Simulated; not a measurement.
# F6PdCs2, PBE: a self-consistent calculation at fixed positions

Program: an electronic-structure code (development build), plane waves with its own PAW datasets. The cell matches entry 1541580 of the Crystallography Open Database, at 0.971 times its volume per atom.

## Input

Lengths are in Å, energies in eV and positions fractional. Keys for the starting density, mixing and convergence are left out.

```yaml
crystal:
  lattice:
    - [0.0, 4.455936, 4.455936]
    - [4.455936, 0.0, 4.455936]
    - [4.455936, 4.455936, 0.0]
  atoms:
    - { symbol: F, position: [0.79, 0.21, 0.21] }
    - { symbol: F, position: [0.21, 0.79, 0.21] }
    - { symbol: F, position: [0.21, 0.79, 0.79] }
    - { symbol: F, position: [0.79, 0.21, 0.79] }
    - { symbol: F, position: [0.21, 0.21, 0.79] }
    - { symbol: F, position: [0.79, 0.79, 0.21] }
    - { symbol: Pd, position: [0.0, 0.0, 0.0] }
    - { symbol: Cs, position: [0.25, 0.25, 0.25] }
    - { symbol: Cs, position: [0.75, 0.75, 0.75] }
kpoints:
  mp_grid: { grid: [4, 4, 4], shift: [0.0, 0.0, 0.0] }
magnetization:
  spin_polarized: false
scf:
  occupations: { method: fermi_dirac }
  lower_state_search: "off"
hamiltonian:
  pseudopotentials: { kind: paw }
  xc: pbe
basis:
  ecutwfc: 420
```

## Result

- Free energy: -23166.8890 eV per cell, -2574.0988 eV per atom (its zero depends on the PAW datasets)
- Energy extrapolated to zero smearing: -23166.8890 eV per cell
- Valence electrons: 78
- k-points at the start of the run: 8
- Spin: not polarised

Electrons near each atom are the smooth valence density's integral over a sphere (radii in Å: F 0.96, Pd 1.40, Cs 1.40). The spheres may overlap, only waves up to 11 Å⁻¹ are summed, and the values aren't ionic charges.

| Atom | Electrons |
|---|---|
| F 1 | 6.72 |
| F 2 | 6.72 |
| F 3 | 6.72 |
| F 4 | 6.72 |
| F 5 | 6.72 |
| F 6 | 6.72 |
| Pd 7 | 18.65 |
| Cs 8 | 6.70 |
| Cs 9 | 6.70 |

Long-wave Fourier components of the smooth valence density, as its integral over the cell times exp(-iG·r), in electrons:

| h k l | d, Å | Re | Im |
|---|---|---|---|
| 0 0 1 | 5.145 | 24.6 | 0.00 |
| 0 1 0 | 5.145 | 24.6 | 0.00 |
| 1 0 0 | 5.145 | 24.6 | 0.00 |
| 1 1 1 | 5.145 | 24.6 | 0.00 |
| 0 1 1 | 4.456 | 17.8 | 0.00 |
| 1 0 1 | 4.456 | 17.8 | 0.00 |
| 1 1 0 | 4.456 | 17.8 | 0.00 |
| 0 1 -1 | 3.151 | 9.86 | 0.00 |
| 1 0 -1 | 3.151 | 9.86 | 0.00 |
| 1 1 2 | 3.151 | 9.86 | 0.00 |
| 1 -1 0 | 3.151 | 9.86 | 0.00 |
| 1 2 1 | 3.151 | 9.86 | 0.00 |
| 2 1 1 | 3.151 | 9.86 | 0.00 |
| 1 1 -1 | 2.687 | 8.40 | 0.00 |

This state isn't known to be the ground state.
